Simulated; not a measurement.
# Ge4Ca2, PBE: a self-consistent calculation at fixed positions

Program: an electronic-structure code (development build), plane waves with its own PAW datasets. The cell is a crystal's, with a point defect. It was generated, and needn't be a real material.

## Input

Lengths are in Å, energies in eV and positions fractional. Keys for the starting density, mixing and convergence are left out.

```yaml
crystal:
  lattice:
    - [6.011183, 3.618855, -0.061285]
    - [-1.948141, 3.522576, -0.059491]
    - [-0.001211, -0.093482, 5.3238]
  atoms:
    - { symbol: Ge, position: [0.014455, 0.993136, 0.976688] }
    - { symbol: Ca, position: [0.536406, 0.545637, 0.996873] }
    - { symbol: Ca, position: [0.134484, 0.471245, 0.415492] }
    - { symbol: Ge, position: [0.642245, 0.961825, 0.334429] }
    - { symbol: Ge, position: [0.313465, 0.972639, 0.547162] }
    - { symbol: Ge, position: [0.803183, 0.513913, 0.631608] }
kpoints:
  mp_grid: { grid: [3, 5, 4], shift: [0.0, 0.0, 0.0] }
magnetization:
  spin_polarized: false
scf:
  occupations: { method: fermi_dirac }
  lower_state_search: "off"
hamiltonian:
  pseudopotentials: { kind: paw }
  xc: pbe
basis:
  ecutwfc: 420
```

## Result

- Free energy: -20811.4462 eV per cell, -3468.5744 eV per atom (its zero depends on the PAW datasets)
- Energy extrapolated to zero smearing: -20811.3692 eV per cell
- Valence electrons: 76
- k-points at the start of the run: 31
- Spin: not polarised

Electrons near each atom are the smooth valence density's integral over a sphere (radii in Å: Ge 1.40, Ca 1.40). The spheres may overlap, only waves up to 11 Å⁻¹ are summed, and the values aren't ionic charges.

| Atom | Electrons |
|---|---|
| Ge 1 | 12.53 |
| Ca 2 | 8.57 |
| Ca 3 | 8.84 |
| Ge 4 | 12.88 |
| Ge 5 | 12.99 |
| Ge 6 | 12.85 |

Long-wave Fourier components of the smooth valence density, as its integral over the cell times exp(-iG·r), in electrons:

| h k l | d, Å | Re | Im |
|---|---|---|---|
| 1 0 0 | 7.011 | 1.30 | 4.64 |
| 0 0 1 | 5.322 | -13.1 | -0.02 |
| 1 0 -1 | 4.274 | 5.25 | -3.12 |
| 1 0 1 | 4.205 | 5.68 | 10.3 |
| 0 1 0 | 4.021 | 8.36 | 6.74 |
| 1 1 0 | 3.544 | -4.09 | -13.3 |
| 2 0 0 | 3.506 | -2.69 | -7.28 |
| 1 -1 0 | 3.435 | 0.66 | -5.17 |
| 0 1 -1 | 3.255 | 1.37 | 8.36 |
| 0 1 1 | 3.164 | 1.97 | -9.07 |
| 1 1 -1 | 2.998 | 10.7 | -1.06 |
| 2 0 -1 | 2.950 | 44.2 | -1.36 |
| 1 -1 1 | 2.908 | 44.6 | 7.79 |
| 2 0 1 | 2.905 | 10.2 | -9.18 |

This state isn't known to be the ground state.
